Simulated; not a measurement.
# O2RbSm, PBE with spin-orbit coupling: a self-consistent calculation at fixed positions

Program: an electronic-structure code (development build), plane waves with its own PAW datasets. The cell matches entry 1534330 of the Crystallography Open Database, at 1.019 times its volume per atom.

## Input

Lengths are in Å, energies in eV and positions fractional. Keys for the starting density, mixing and convergence are left out.

```yaml
crystal:
  lattice:
    - [1.808632, 3.132641, 0.0]
    - [-1.808632, 3.132641, 0.0]
    - [0.0, -2.088424, 6.557028]
  atoms:
    - { symbol: O, position: [0.22, 0.22, 0.66] }
    - { symbol: O, position: [0.78, 0.78, 0.34] }
    - { symbol: Rb, position: [0.0, 0.0, 0.0] }
    - { symbol: Sm, position: [0.5, 0.5, 0.5], spin: 5, spin_axis: [0.06526, -0.69876, -0.71238] }
kpoints:
  mp_grid: { grid: [6, 6, 3], shift: [0.5, 0.5, 0.5] }
magnetization:
  noncollinear: true
  spin_orbit: true
scf:
  occupations: { method: methfessel_paxton, width: 0.1347 }
hamiltonian:
  pseudopotentials: { kind: paw_fr }
  xc: pbe
basis:
  ecutwfc: 420
```

## Result

- Free energy: -12660.3654 eV per cell, -3165.0914 eV per atom (its zero depends on the PAW datasets)
- Energy extrapolated to zero smearing: -12660.3679 eV per cell
- Valence electrons: 37
- k-points at the start of the run: 54
- Spin: spinor wavefunctions
- Total spin moment of the cell: about (-0.4, 0.2, -4.9) μB

Electrons near each atom are the smooth valence density's integral over a sphere (radii in Å: O 0.95, Rb 1.40, Sm 1.40). The spheres may overlap, only waves up to 11 Å⁻¹ are summed, and the values aren't ionic charges. The spin moments are the program's own, under a smooth weight round each atom that overlaps its neighbours', so an atom can show some of a neighbour's spin and they needn't add up to the total.

| Atom | Electrons | Spin moment (x, y, z), μB |
|---|---|---|
| O 1 | 5.64 | 0.00, 0.00, -0.03 |
| O 2 | 5.64 | 0.00, 0.00, -0.03 |
| Rb 3 | 7.49 | 0.00, 0.00, 0.00 |
| Sm 4 | 13.85 | -0.36, 0.22, -4.77 |

Long-wave Fourier components of the smooth valence density, as the integral over the cell of the density times exp(-iG·r), in electrons:

| h k l | d, Å | Re | Im |
|---|---|---|---|
| 0 0 1 | 6.557 | -12.6 | 0.00 |
| 0 0 2 | 3.279 | 9.85 | 0.00 |
| 0 1 0 | 3.094 | -2.83 | 0.00 |
| 1 0 0 | 3.094 | -2.83 | 0.00 |
| 1 1 -1 | 3.094 | -2.83 | 0.00 |
| 0 1 -1 | 2.985 | 4.29 | 0.00 |
| 1 0 -1 | 2.985 | 4.30 | 0.00 |
| 1 1 0 | 2.985 | 4.30 | 0.00 |
| 0 1 1 | 2.642 | 17.2 | 0.00 |
| 1 0 1 | 2.642 | 17.2 | 0.00 |
| 1 1 -2 | 2.642 | 17.2 | 0.00 |
| 1 1 1 | 2.451 | 2.25 | 0.00 |
| 0 1 -2 | 2.451 | 2.25 | 0.00 |
| 1 0 -2 | 2.451 | 2.25 | 0.00 |

This state isn't known to be the ground state. An open f shell has many self-consistent states, and a run often ends in a higher one.
